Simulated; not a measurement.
# Cl8Pa2, PBE: a self-consistent calculation at fixed positions

Program: an electronic-structure code (development build), plane waves with its own PAW datasets. The cell is a known structure type with other elements put in, at an estimated volume. It was generated, and needn't be a real material.

## Input

Lengths are in Å, energies in eV and positions fractional. Keys for the starting density, mixing and convergence are left out.

```yaml
crystal:
  lattice:
    - [-4.18588, 4.18588, 3.774597]
    - [4.18588, -4.18588, 3.774597]
    - [4.18588, 4.18588, -3.774597]
  atoms:
    - { symbol: Cl, position: [0.361, 0.804, 0.557] }
    - { symbol: Cl, position: [0.804, 0.747, 0.443] }
    - { symbol: Cl, position: [0.747, 0.804, 0.943] }
    - { symbol: Cl, position: [0.804, 0.361, 0.057] }
    - { symbol: Cl, position: [0.639, 0.196, 0.443] }
    - { symbol: Cl, position: [0.196, 0.639, 0.943] }
    - { symbol: Cl, position: [0.253, 0.196, 0.057] }
    - { symbol: Cl, position: [0.196, 0.253, 0.557] }
    - { symbol: Pa, position: [0.125, 0.875, 0.25] }
    - { symbol: Pa, position: [0.875, 0.125, 0.75] }
kpoints:
  mp_grid: { grid: [3, 3, 3], shift: [0.5, 0.5, 0.5] }
magnetization:
  spin_polarized: false
scf:
  occupations: { method: fermi_dirac }
  lower_state_search: "off"
hamiltonian:
  pseudopotentials: { kind: paw }
  xc: pbe
basis:
  ecutwfc: 420
```

## Result

- Free energy: -35950.1354 eV per cell, -3595.0135 eV per atom (its zero depends on the PAW datasets)
- Energy extrapolated to zero smearing: -35949.8510 eV per cell
- Valence electrons: 82
- k-points at the start of the run: 6
- Spin: not polarised

Electrons near each atom are the smooth valence density's integral over a sphere (radii in Å: Cl 1.28, Pa 1.40). The spheres may overlap, only waves up to 11 Å⁻¹ are summed, and the values aren't ionic charges.

| Atom | Electrons |
|---|---|
| Cl 1 | 6.26 |
| Cl 2 | 6.26 |
| Cl 3 | 6.26 |
| Cl 4 | 6.26 |
| Cl 5 | 6.26 |
| Cl 6 | 6.26 |
| Cl 7 | 6.26 |
| Cl 8 | 6.26 |
| Pa 9 | 9.67 |
| Pa 10 | 9.67 |

Long-wave Fourier components of the smooth valence density, as its integral over the cell times exp(-iG·r), in electrons:

| h k l | d, Å | Re | Im |
|---|---|---|---|
| 0 1 0 | 5.606 | 13.1 | 0.00 |
| 0 1 -1 | 5.606 | -13.1 | 0.00 |
| 1 0 0 | 5.606 | 13.1 | 0.00 |
| 1 0 -1 | 5.606 | 13.1 | 0.00 |
| 1 -1 1 | 4.186 | -19.2 | 0.00 |
| 1 -1 -1 | 4.186 | 19.2 | 0.00 |
| 0 1 1 | 3.354 | -1.47 | 0.00 |
| 0 1 -2 | 3.354 | 1.47 | 0.00 |
| 1 0 1 | 3.354 | 1.47 | 0.00 |
| 1 0 -2 | 3.354 | 1.47 | 0.00 |
| 1 -2 0 | 3.354 | 1.47 | 0.00 |
| 1 -2 1 | 3.354 | 1.47 | 0.00 |
| 2 -1 0 | 3.354 | 1.47 | 0.00 |
| 2 -1 -1 | 3.354 | -1.47 | 0.00 |

This state isn't known to be the ground state.
